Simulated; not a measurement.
# Sm3TaO6, PBE: a self-consistent calculation at fixed positions

Program: an electronic-structure code (development build), plane waves with its own PAW datasets. The cell is a known structure type with other elements put in, at an estimated volume. It was generated, and needn't be a real material.

## Input

Lengths are in Å, energies in eV and positions fractional. Keys for the starting density, mixing and convergence are left out.

```yaml
crystal:
  lattice:
    - [0.0, 4.11871604, 4.11871604]
    - [4.11871604, 0.0, 4.11871604]
    - [4.11871604, 4.11871604, 0.0]
  atoms:
    - { symbol: Sm, position: [0.5, 0.5, 0.5], spin: 5.0 }
    - { symbol: Ta, position: [0.0, 0.0, 0.0] }
    - { symbol: O, position: [0.75, 0.25, 0.25] }
    - { symbol: O, position: [0.25, 0.75, 0.25] }
    - { symbol: O, position: [0.25, 0.75, 0.75] }
    - { symbol: O, position: [0.75, 0.25, 0.75] }
    - { symbol: O, position: [0.25, 0.25, 0.75] }
    - { symbol: O, position: [0.75, 0.75, 0.25] }
    - { symbol: Sm, position: [0.25, 0.25, 0.25], spin: 5.0 }
    - { symbol: Sm, position: [0.75, 0.75, 0.75], spin: 5.0 }
kpoints:
  mp_grid: { grid: [4, 4, 4], shift: [0.0, 0.0, 0.0] }
magnetization:
  spin_polarized: true
scf:
  occupations: { method: fermi_dirac, width: 0.0385 }
hamiltonian:
  pseudopotentials: { kind: paw }
  xc: pbe
basis:
  ecutwfc: 420
```

## Result

- Free energy: -38081.9110 eV per cell, -3808.1911 eV per atom (its zero depends on the PAW datasets)
- Energy extrapolated to zero smearing: -38081.8368 eV per cell
- Valence electrons: 97
- k-points at the start of the run: 36 (the crystal's symmetry wasn't imposed)
- Spin: collinear
- Total spin moment of the cell: about 17.0 μB

Electrons near each atom are the smooth valence density's integral over a sphere (radii in Å: Sm 1.40, Ta 1.40, O 0.95). The spheres may overlap, only waves up to 11 Å⁻¹ are summed, and the values aren't ionic charges. The spin moments are the program's own, from other spheres that don't overlap.

| Atom | Electrons | Spin moment, μB |
|---|---|---|
| Sm 1 | 14.78 | 4.62 |
| Ta 2 | 11.57 | 0.14 |
| O 3 | 5.74 | -0.04 |
| O 4 | 5.74 | -0.04 |
| O 5 | 5.74 | -0.04 |
| O 6 | 5.74 | -0.04 |
| O 7 | 5.75 | -0.04 |
| O 8 | 5.75 | -0.04 |
| Sm 9 | 13.68 | 5.77 |
| Sm 10 | 13.68 | 5.77 |

Long-wave Fourier components of the smooth valence density, as its integral over the cell times exp(-iG·r), in electrons:

| h k l | d, Å | Re | Im |
|---|---|---|---|
| 0 0 1 | 4.756 | -2.75 | 0.00 |
| 0 1 0 | 4.756 | -2.75 | 0.00 |
| 1 0 0 | 4.756 | -2.75 | 0.00 |
| 1 1 1 | 4.756 | -2.75 | 0.00 |
| 0 1 1 | 4.119 | 7.99 | 0.00 |
| 1 0 1 | 4.119 | 7.99 | 0.00 |
| 1 1 0 | 4.119 | 8.00 | 0.00 |
| 0 1 -1 | 2.912 | 23.0 | 0.00 |
| 1 0 -1 | 2.912 | 23.0 | 0.00 |
| 1 1 2 | 2.912 | 23.0 | 0.00 |
| 1 2 1 | 2.912 | 23.0 | 0.00 |
| 1 -1 0 | 2.912 | 23.0 | 0.00 |
| 2 1 1 | 2.912 | 23.0 | 0.00 |
| 0 1 2 | 2.484 | -2.03 | 0.00 |

This state isn't known to be the ground state. An open f shell has many self-consistent states, and a run often ends in a higher one.
